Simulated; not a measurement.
# LiZnSb, r2SCAN: a self-consistent calculation at fixed positions

Program: an electronic-structure code (development build), plane waves with its own PAW datasets. The cell is a known structure type with other elements put in, at an estimated volume. It was generated, and needn't be a real material.

## Input

Lengths are in Å, energies in eV and positions fractional. Keys for the starting density, mixing and convergence are left out.

```yaml
crystal:
  lattice:
    - [0.0, 3.077458, 3.077458]
    - [3.077458, 0.0, 3.077458]
    - [3.077458, 3.077458, 0.0]
  atoms:
    - { symbol: Li, position: [0.75, 0.75, 0.75] }
    - { symbol: Zn, position: [0.25, 0.25, 0.25] }
    - { symbol: Sb, position: [0.0, 0.0, 0.0] }
kpoints:
  mp_grid: { grid: [5, 5, 5], shift: [0.0, 0.0, 0.0] }
magnetization:
  spin_polarized: false
scf:
  occupations: { method: cold, width: 0.0384 }
  lower_state_search: "off"
hamiltonian:
  pseudopotentials: { kind: paw }
  xc: r2scan
basis:
  ecutwfc: 500
```

## Result

- Free energy: -10031.1451 eV per cell, -3343.7150 eV per atom (its zero depends on the PAW datasets)
- Energy extrapolated to zero smearing: -10031.1451 eV per cell
- Valence electrons: 30
- k-points at the start of the run: 10
- Spin: not polarised

Electrons near each atom are the smooth valence density's integral over a sphere (radii in Å: Li 1.40, Zn 1.40, Sb 1.40). The spheres may overlap, only waves up to 11 Å⁻¹ are summed, and the values aren't ionic charges.

| Atom | Electrons |
|---|---|
| Li 1 | 2.88 |
| Zn 2 | 11.36 |
| Sb 3 | 13.35 |

Long-wave Fourier components of the smooth valence density, as its integral over the cell times exp(-iG·r), in electrons:

| h k l | d, Å | Re | Im |
|---|---|---|---|
| 0 0 1 | 3.554 | 10.2 | -7.17 |
| 0 1 0 | 3.554 | 10.2 | -7.17 |
| 1 0 0 | 3.554 | 10.2 | -7.17 |
| 1 1 1 | 3.554 | 10.2 | 7.17 |
| 0 1 1 | 3.078 | -1.28 | 0.00 |
| 1 0 1 | 3.078 | -1.28 | 0.00 |
| 1 1 0 | 3.078 | -1.28 | 0.00 |
| 0 1 -1 | 2.176 | 14.8 | 0.00 |
| 1 0 -1 | 2.176 | 14.8 | 0.00 |
| 1 1 2 | 2.176 | 14.8 | 0.00 |
| 1 -1 0 | 2.176 | 14.8 | 0.00 |
| 1 2 1 | 2.176 | 14.8 | 0.00 |
| 2 1 1 | 2.176 | 14.8 | 0.00 |
| 0 1 2 | 1.856 | 5.24 | 4.55 |

This state isn't known to be the ground state.
